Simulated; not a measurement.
# B2Ru3, r2SCAN: a self-consistent calculation at fixed positions

Program: an electronic-structure code (development build), plane waves with its own PAW datasets. The cell is a crystal's, with a point defect. It was generated, and needn't be a real material.

## Input

Lengths are in Å, energies in eV and positions fractional. Keys for the starting density, mixing and convergence are left out.

```yaml
crystal:
  lattice:
    - [5.461252, 0.045618, 0.007434]
    - [-2.69112, 4.883766, -0.028964]
    - [0.004107, -0.016105, 3.101879]
  atoms:
    - { symbol: B, position: [0.329154, 0.670837, 0.012048] }
    - { symbol: B, position: [0.688161, 0.335982, 0.995075] }
    - { symbol: Ru, position: [0.511807, 0.984035, 0.469674] }
    - { symbol: Ru, position: [0.515738, 0.522263, 0.500293] }
    - { symbol: Ru, position: [0.989079, 0.491306, 0.479284] }
kpoints:
  mp_grid: { grid: [4, 4, 6], shift: [0.0, 0.5, 0.5] }
magnetization:
  spin_polarized: false
scf:
  occupations: { method: fermi_dirac }
  lower_state_search: "off"
hamiltonian:
  pseudopotentials: { kind: paw }
  xc: r2scan
basis:
  ecutwfc: 500
```

## Result

- Free energy: -17981.7155 eV per cell, -3596.3431 eV per atom (its zero depends on the PAW datasets)
- Energy extrapolated to zero smearing: -17981.5855 eV per cell
- Valence electrons: 54
- k-points at the start of the run: 48
- Spin: not polarised

Electrons near each atom are the smooth valence density's integral over a sphere (radii in Å: B 1.15, Ru 1.40). The spheres may overlap, only waves up to 11 Å⁻¹ are summed, and the values aren't ionic charges.

| Atom | Electrons |
|---|---|
| B 1 | 3.03 |
| B 2 | 2.96 |
| Ru 3 | 15.17 |
| Ru 4 | 15.18 |
| Ru 5 | 15.29 |

Long-wave Fourier components of the smooth valence density, as its integral over the cell times exp(-iG·r), in electrons:

| h k l | d, Å | Re | Im |
|---|---|---|---|
| 0 1 0 | 4.906 | -15.1 | 2.47 |
| 1 0 0 | 4.805 | -14.6 | 3.20 |
| 1 -1 0 | 4.739 | -15.1 | 2.66 |
| 0 0 1 | 3.102 | -26.5 | -3.25 |
| 1 1 0 | 2.826 | -6.84 | -3.80 |
| 1 -2 0 | 2.786 | -6.11 | 0.45 |
| 2 -1 0 | 2.730 | -6.74 | -2.68 |
| 0 1 -1 | 2.634 | 7.21 | -1.09 |
| 0 1 1 | 2.610 | 7.58 | -2.02 |
| 1 0 -1 | 2.609 | 7.27 | -2.52 |
| 1 -1 1 | 2.604 | 7.19 | 1.08 |
| 1 0 1 | 2.603 | 7.43 | -1.47 |
| 1 -1 -1 | 2.586 | 6.43 | -4.31 |
| 0 2 0 | 2.453 | 21.8 | 0.36 |

This state isn't known to be the ground state.
